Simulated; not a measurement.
# Cs2MoBr6, PBE0: a self-consistent calculation at fixed positions

Program: an electronic-structure code (development build), plane waves with its own PAW datasets. The cell is a known structure type with other elements put in, at an estimated volume. It was generated, and needn't be a real material.

## Input

Lengths are in Å, energies in eV and positions fractional. Keys for the starting density, mixing and convergence are left out.

```yaml
crystal:
  lattice:
    - [0.0, 5.316507, 5.316507]
    - [5.316507, 0.0, 5.316507]
    - [5.316507, 5.316507, 0.0]
  atoms:
    - { symbol: Cs, position: [0.25, 0.25, 0.25] }
    - { symbol: Cs, position: [0.75, 0.75, 0.75] }
    - { symbol: Mo, position: [0.0, 0.0, 0.0] }
    - { symbol: Br, position: [0.2306, 0.7694, 0.2306] }
    - { symbol: Br, position: [0.2306, 0.7694, 0.7694] }
    - { symbol: Br, position: [0.7694, 0.2306, 0.7694] }
    - { symbol: Br, position: [0.7694, 0.2306, 0.2306] }
    - { symbol: Br, position: [0.2306, 0.2306, 0.7694] }
    - { symbol: Br, position: [0.7694, 0.7694, 0.2306] }
kpoints:
  mp_grid: { grid: [2, 2, 2], shift: [0, 0, 0] }
magnetization:
  spin_polarized: false
scf:
  occupations: { method: fermi_dirac }
hamiltonian:
  pseudopotentials: { kind: paw }
  xc: pbe0
basis:
  ecutwfc: 420
```

## Result

The hybrid ran on the mesh above. Its free energy and density were then corrected to a 3×3×3 mesh, by adding the change that a PBE run showed between the two meshes.

- Free energy: -33026.1226 eV per cell, -3669.5692 eV per atom (its zero depends on the PAW datasets)
- Valence electrons: 74
- k-points at the start of the run: 3
- Spin: not polarised

Electrons near each atom are the smooth valence density's integral over a sphere (radii in Å: Cs 1.40, Mo 1.40, Br 1.40). The spheres may overlap, only waves up to 11 Å⁻¹ are summed, and the values aren't ionic charges.

| Atom | Electrons |
|---|---|
| Cs 1 | 6.69 |
| Cs 2 | 6.69 |
| Mo 3 | 12.70 |
| Br 4 | 6.17 |
| Br 5 | 6.17 |
| Br 6 | 6.17 |
| Br 7 | 6.17 |
| Br 8 | 6.17 |
| Br 9 | 6.17 |

Long-wave Fourier components of the smooth valence density, as its integral over the cell times exp(-iG·r), in electrons:

| h k l | d, Å | Re | Im |
|---|---|---|---|
| 0 0 1 | 6.139 | 15.9 | 0.00 |
| 0 1 0 | 6.139 | 15.9 | 0.00 |
| 1 0 0 | 6.139 | 15.9 | 0.00 |
| 1 1 1 | 6.139 | 15.9 | 0.00 |
| 0 1 1 | 5.316 | 10.0 | 0.00 |
| 1 0 1 | 5.316 | 10.0 | 0.00 |
| 1 1 0 | 5.316 | 10.0 | 0.00 |
| 0 1 -1 | 3.759 | 10.2 | 0.00 |
| 1 0 -1 | 3.759 | 10.2 | 0.00 |
| 1 1 2 | 3.759 | 10.2 | 0.00 |
| 1 2 1 | 3.759 | 10.2 | 0.00 |
| 1 -1 0 | 3.759 | 10.2 | 0.00 |
| 2 1 1 | 3.759 | 10.2 | 0.00 |
| 0 1 2 | 3.206 | 7.32 | 0.00 |

This state isn't known to be the ground state.
